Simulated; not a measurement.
# PbO6Li8, a composed functional: a self-consistent calculation at fixed positions

Program: an electronic-structure code (development build), plane waves with its own PAW datasets. The cell is disordered. It was generated, and needn't be a real material.

## Input

Lengths are in Å, energies in eV and positions fractional. Keys for the starting density, mixing and convergence are left out.

```yaml
crystal:
  lattice:
    - [5.228194, 0.535684, 0.287114]
    - [0.498558, 4.818714, 0.062901]
    - [0.459345, -1.534966, 5.973329]
  atoms:
    - { symbol: Pb, position: [0.34413, 0.807684, 0.93827] }
    - { symbol: O, position: [0.408823, 0.116086, 0.24893] }
    - { symbol: O, position: [0.981096, 0.010287, 0.551831] }
    - { symbol: O, position: [0.599978, 0.531664, 0.092875] }
    - { symbol: O, position: [0.138241, 0.215144, 0.425144] }
    - { symbol: O, position: [0.045368, 0.140828, 0.884915] }
    - { symbol: O, position: [0.053871, 0.804742, 0.723077] }
    - { symbol: Li, position: [0.297808, 0.777391, 0.332838] }
    - { symbol: Li, position: [0.777121, 0.390055, 0.75804] }
    - { symbol: Li, position: [0.731132, 0.037552, 0.021489] }
    - { symbol: Li, position: [0.966927, 0.599637, 0.079624] }
    - { symbol: Li, position: [0.790477, 0.379353, 0.347297] }
    - { symbol: Li, position: [0.37263, 0.455864, 0.565174] }
    - { symbol: Li, position: [0.687626, 0.830029, 0.634599] }
    - { symbol: Li, position: [0.372573, 0.28623, 0.890818] }
kpoints:
  mp_grid: { grid: [4, 4, 3], shift: [0.0, 0.5, 0.0] }
magnetization:
  spin_polarized: false
scf:
  occupations: { method: fermi_dirac }
  lower_state_search: "off"
hamiltonian:
  pseudopotentials: { kind: paw }
  xc:
    exchange: { pbe: { weight: 1.0, kappa: 0.528, mu: 0.1976 } }
    correlation: pbe
basis:
  ecutwfc: 420
```

## Result

- Free energy: -16861.7069 eV per cell, -1124.1138 eV per atom (its zero depends on the PAW datasets)
- Energy extrapolated to zero smearing: -16861.6319 eV per cell
- Valence electrons: 74
- k-points at the start of the run: 24
- Spin: not polarised

Electrons near each atom are the smooth valence density's integral over a sphere (radii in Å: Pb 1.40, O 0.95, Li 1.40). The spheres may overlap, only waves up to 11 Å⁻¹ are summed, and the values aren't ionic charges.

| Atom | Electrons |
|---|---|
| Pb 1 | 12.63 |
| O 2 | 5.59 |
| O 3 | 5.57 |
| O 4 | 5.66 |
| O 5 | 5.56 |
| O 6 | 5.67 |
| O 7 | 5.63 |
| Li 8 | 3.56 |
| Li 9 | 3.45 |
| Li 10 | 3.36 |
| Li 11 | 3.07 |
| Li 12 | 3.00 |
| Li 13 | 3.26 |
| Li 14 | 3.31 |
| Li 15 | 3.48 |

Long-wave Fourier components of the smooth valence density, as its integral over the cell times exp(-iG·r), in electrons:

| h k l | d, Å | Re | Im |
|---|---|---|---|
| 0 0 1 | 5.951 | 8.74 | 5.45 |
| 1 0 0 | 5.090 | 2.07 | -11.5 |
| 0 1 0 | 4.587 | 9.48 | 1.70 |
| 1 0 1 | 4.203 | -10.2 | 8.43 |
| 0 1 -1 | 4.183 | 5.16 | 3.50 |
| 1 1 0 | 3.891 | 11.0 | -13.0 |
| 1 0 -1 | 3.603 | -11.1 | -10.8 |
| 1 1 -1 | 3.412 | 5.97 | -15.9 |
| 0 1 1 | 3.255 | -9.53 | 10.9 |
| 1 1 1 | 3.121 | 0.10 | 2.54 |
| 1 -1 1 | 3.077 | -12.9 | 1.27 |
| 1 -1 0 | 3.069 | 4.95 | -3.52 |
| 0 0 2 | 2.975 | 5.98 | 4.94 |
| 0 1 -2 | 2.848 | -6.28 | -5.01 |

This state isn't known to be the ground state.
